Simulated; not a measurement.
# MoRb2Cl6, HSE06: a self-consistent calculation at fixed positions

Program: an electronic-structure code (development build), plane waves with its own PAW datasets. The cell is a known structure type with other elements put in, then strained and with its atoms displaced. It was generated, and needn't be a real material.

## Input

Lengths are in Å, energies in eV and positions fractional. Keys for the starting density, mixing and convergence are left out.

```yaml
crystal:
  lattice:
    - [0.027835, 4.94358, 5.060288]
    - [5.12544, 0.079714, 5.008409]
    - [5.193829, 4.96009, 0.011325]
  atoms:
    - { symbol: Mo, position: [0.016038, 0.999314, 0.964761] }
    - { symbol: Rb, position: [0.223873, 0.260638, 0.251674] }
    - { symbol: Rb, position: [0.776887, 0.729376, 0.73147] }
    - { symbol: Cl, position: [0.249872, 0.743593, 0.767032] }
    - { symbol: Cl, position: [0.747101, 0.257292, 0.724801] }
    - { symbol: Cl, position: [0.780677, 0.206829, 0.238965] }
    - { symbol: Cl, position: [0.202844, 0.774017, 0.258032] }
    - { symbol: Cl, position: [0.748589, 0.81358, 0.234573] }
    - { symbol: Cl, position: [0.223981, 0.254649, 0.771342] }
kpoints:
  mp_grid: { grid: [2, 2, 2], shift: [0, 0, 0] }
magnetization:
  spin_polarized: false
scf:
  occupations: { method: fermi_dirac }
hamiltonian:
  pseudopotentials: { kind: paw }
  xc: hse06
basis:
  ecutwfc: 420
```

## Result

The hybrid ran on the mesh above. Its free energy and density were then corrected to a 3×3×3 mesh, by adding the change that a PBE run showed between the two meshes.

- Free energy: -17990.2811 eV per cell, -1998.9201 eV per atom (its zero depends on the PAW datasets)
- Valence electrons: 74
- k-points at the start of the run: 8
- Spin: not polarised

Electrons near each atom are the smooth valence density's integral over a sphere (radii in Å: Mo 1.40, Rb 1.40, Cl 1.28). The spheres may overlap, only waves up to 11 Å⁻¹ are summed, and the values aren't ionic charges.

| Atom | Electrons |
|---|---|
| Mo 1 | 12.51 |
| Rb 2 | 7.44 |
| Rb 3 | 7.45 |
| Cl 4 | 6.26 |
| Cl 5 | 6.22 |
| Cl 6 | 6.26 |
| Cl 7 | 6.27 |
| Cl 8 | 6.28 |
| Cl 9 | 6.26 |

Long-wave Fourier components of the smooth valence density, as its integral over the cell times exp(-iG·r), in electrons:

| h k l | d, Å | Re | Im |
|---|---|---|---|
| 1 1 1 | 5.851 | 14.1 | 1.09 |
| 0 0 1 | 5.830 | 11.5 | 2.24 |
| 1 0 0 | 5.806 | 17.4 | -0.80 |
| 0 1 0 | 5.726 | 14.1 | -0.40 |
| 0 1 1 | 5.145 | 8.83 | -3.20 |
| 1 1 0 | 5.028 | 9.42 | 1.27 |
| 1 0 1 | 4.911 | 8.79 | -2.17 |
| 1 0 -1 | 3.611 | 9.81 | -2.77 |
| 1 1 2 | 3.587 | 9.72 | 1.32 |
| 1 2 1 | 3.582 | 11.2 | 3.67 |
| 2 1 1 | 3.536 | 10.5 | -1.25 |
| 1 -1 0 | 3.519 | 10.0 | 1.20 |
| 0 1 -1 | 3.491 | 10.3 | 2.25 |
| 0 1 2 | 3.102 | 5.37 | 3.35 |

This state isn't known to be the ground state.
